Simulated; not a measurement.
# Li2Ta2Ge2O10, a composed functional: a self-consistent calculation at fixed positions

Program: an electronic-structure code (development build), plane waves with its own PAW datasets. The cell is disordered. It was generated, and needn't be a real material.

## Input

Lengths are in Å, energies in eV and positions fractional. Keys for the starting density, mixing and convergence are left out.

```yaml
crystal:
  lattice:
    - [5.452355, -0.352901, 0.129939]
    - [-1.388881, 5.880415, 0.388063]
    - [-0.390636, 0.593398, 6.760784]
  atoms:
    - { symbol: Li, position: [0.767928, 0.384733, 0.568131] }
    - { symbol: Li, position: [0.464433, 0.653332, 0.027864] }
    - { symbol: Ta, position: [0.315441, 0.786188, 0.411965] }
    - { symbol: Ta, position: [0.108767, 0.25013, 0.297976] }
    - { symbol: Ge, position: [0.299525, 0.360328, 0.699812] }
    - { symbol: Ge, position: [0.304409, 0.032944, 0.997728] }
    - { symbol: O, position: [0.93878, 0.109277, 0.882804] }
    - { symbol: O, position: [0.909943, 0.99802, 0.635408] }
    - { symbol: O, position: [0.754794, 0.784748, 0.273215] }
    - { symbol: O, position: [0.986967, 0.699947, 0.110961] }
    - { symbol: O, position: [0.713144, 0.21169, 0.070013] }
    - { symbol: O, position: [0.960923, 0.702558, 0.731053] }
    - { symbol: O, position: [0.708326, 0.45013, 0.226222] }
    - { symbol: O, position: [0.695783, 0.464642, 0.876271] }
    - { symbol: O, position: [0.523835, 0.010594, 0.703192] }
    - { symbol: O, position: [0.618903, 0.713626, 0.704354] }
kpoints:
  mp_grid: { grid: [4, 3, 3], shift: [0.5, 0.0, 0.5] }
magnetization:
  spin_polarized: false
scf:
  occupations: { method: fermi_dirac, width: 0.0123 }
  lower_state_search: "off"
hamiltonian:
  pseudopotentials: { kind: paw }
  xc: { exchange: { pbe: 0.84, b88: 0.16 }, correlation: lda }
total_charge: 1
basis:
  ecutwfc: 420
```

## Result

- Free energy: -34853.0484 eV per cell, -2178.3155 eV per atom (its zero depends on the PAW datasets)
- Energy extrapolated to zero smearing: -34853.0444 eV per cell
- Valence electrons: 119
- k-points at the start of the run: 18
- Spin: not polarised

Electrons near each atom are the smooth valence density's integral over a sphere (radii in Å: Li 1.40, Ta 1.40, Ge 1.40, O 0.95). The spheres may overlap, only waves up to 11 Å⁻¹ are summed, and the values aren't ionic charges.

| Atom | Electrons |
|---|---|
| Li 1 | 2.61 |
| Li 2 | 2.63 |
| Ta 3 | 10.49 |
| Ta 4 | 10.54 |
| Ge 5 | 12.61 |
| Ge 6 | 12.65 |
| O 7 | 5.32 |
| O 8 | 5.28 |
| O 9 | 5.33 |
| O 10 | 5.31 |
| O 11 | 5.33 |
| O 12 | 5.28 |
| O 13 | 5.30 |
| O 14 | 5.33 |
| O 15 | 5.35 |
| O 16 | 5.36 |

Long-wave Fourier components of the smooth valence density, as its integral over the cell times exp(-iG·r), in electrons:

| h k l | d, Å | Re | Im |
|---|---|---|---|
| 0 0 1 | 6.708 | 6.42 | 7.85 |
| 0 1 0 | 5.722 | 5.93 | -2.56 |
| 1 0 0 | 5.230 | 0.57 | -3.95 |
| 0 1 1 | 4.737 | 9.51 | -7.00 |
| 1 -1 0 | 4.571 | 9.98 | -6.82 |
| 1 0 1 | 4.141 | 0.22 | -2.00 |
| 1 0 -1 | 4.109 | -0.17 | 12.5 |
| 0 1 -1 | 4.051 | 2.40 | -9.15 |
| 1 -1 -1 | 4.005 | -0.94 | -29.4 |
| 1 -1 1 | 3.585 | -6.31 | -8.34 |
| 1 1 0 | 3.404 | -5.23 | -11.2 |
| 0 0 2 | 3.354 | -15.1 | -6.84 |
| 1 1 1 | 3.164 | -11.5 | -10.0 |
| 0 1 2 | 3.115 | 14.3 | 2.27 |

This state isn't known to be the ground state.
